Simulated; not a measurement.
# CoPtF6, PBE: a self-consistent calculation at fixed positions

Program: an electronic-structure code (development build), plane waves with its own PAW datasets. The cell is a known structure type with other elements put in, then strained and with its atoms displaced. It was generated, and needn't be a real material.

## Input

Lengths are in Å, energies in eV and positions fractional. Keys for the starting density, mixing and convergence are left out.

```yaml
crystal:
  lattice:
    - [5.055534, -0.008005, -0.026401]
    - [-2.5347, 4.457811, 0.035507]
    - [-0.020385, -2.944805, 4.818281]
  atoms:
    - { symbol: Co, position: [0.004206, 0.021124, 0.996761] }
    - { symbol: Pt, position: [0.515176, 0.989463, 0.503872] }
    - { symbol: F, position: [0.27512, 0.156046, 0.723384] }
    - { symbol: F, position: [0.568005, 0.858213, 0.736786] }
    - { symbol: F, position: [0.895987, 0.472017, 0.738568] }
    - { symbol: F, position: [0.700595, 0.815609, 0.264526] }
    - { symbol: F, position: [0.441627, 0.157739, 0.269585] }
    - { symbol: F, position: [0.122548, 0.561242, 0.270328] }
kpoints:
  mp_grid: { grid: [4, 5, 4], shift: [0.5, 0.5, 0.0] }
magnetization:
  spin_polarized: false
scf:
  occupations: { method: fermi_dirac, width: 0.0399 }
  lower_state_search: "off"
hamiltonian:
  pseudopotentials: { kind: paw }
  xc: pbe
basis:
  ecutwfc: 420
```

## Result

- Free energy: -22491.5635 eV per cell, -2811.4454 eV per atom (its zero depends on the PAW datasets)
- Energy extrapolated to zero smearing: -22491.5217 eV per cell
- Valence electrons: 77
- k-points at the start of the run: 40
- Spin: not polarised

Electrons near each atom are the smooth valence density's integral over a sphere (radii in Å: Co 1.39, Pt 1.40, F 0.96). The spheres may overlap, only waves up to 11 Å⁻¹ are summed, and the values aren't ionic charges.

| Atom | Electrons |
|---|---|
| Co 1 | 15.74 |
| Pt 2 | 18.05 |
| F 3 | 6.68 |
| F 4 | 6.79 |
| F 5 | 6.66 |
| F 6 | 6.76 |
| F 7 | 6.66 |
| F 8 | 6.71 |

Long-wave Fourier components of the smooth valence density, as the integral over the cell of the density times exp(-iG·r), in electrons:

| h k l | d, Å | Re | Im |
|---|---|---|---|
| 0 0 1 | 4.833 | -3.78 | 0.64 |
| 0 1 -1 | 4.245 | -3.87 | -4.01 |
| 1 -1 0 | 4.229 | -4.01 | 2.86 |
| 1 0 0 | 4.198 | -4.02 | 0.44 |
| 0 1 0 | 3.812 | 27.3 | 0.34 |
| 1 0 -1 | 3.762 | 27.4 | -2.27 |
| 1 -1 1 | 3.740 | 27.2 | -0.27 |
| 1 -1 -1 | 2.818 | 20.9 | 0.24 |
| 0 1 -2 | 2.797 | 21.8 | -1.39 |
| 1 0 1 | 2.790 | 21.5 | 0.73 |
| 1 -2 1 | 2.564 | 4.94 | 0.27 |
| 1 1 -1 | 2.557 | 7.20 | -0.98 |
| 2 -1 0 | 2.528 | 6.30 | -1.81 |
| 0 1 1 | 2.441 | 5.46 | -0.55 |

This state isn't known to be the ground state. Spin polarisation was switched off, and a magnetic state may lie much lower.
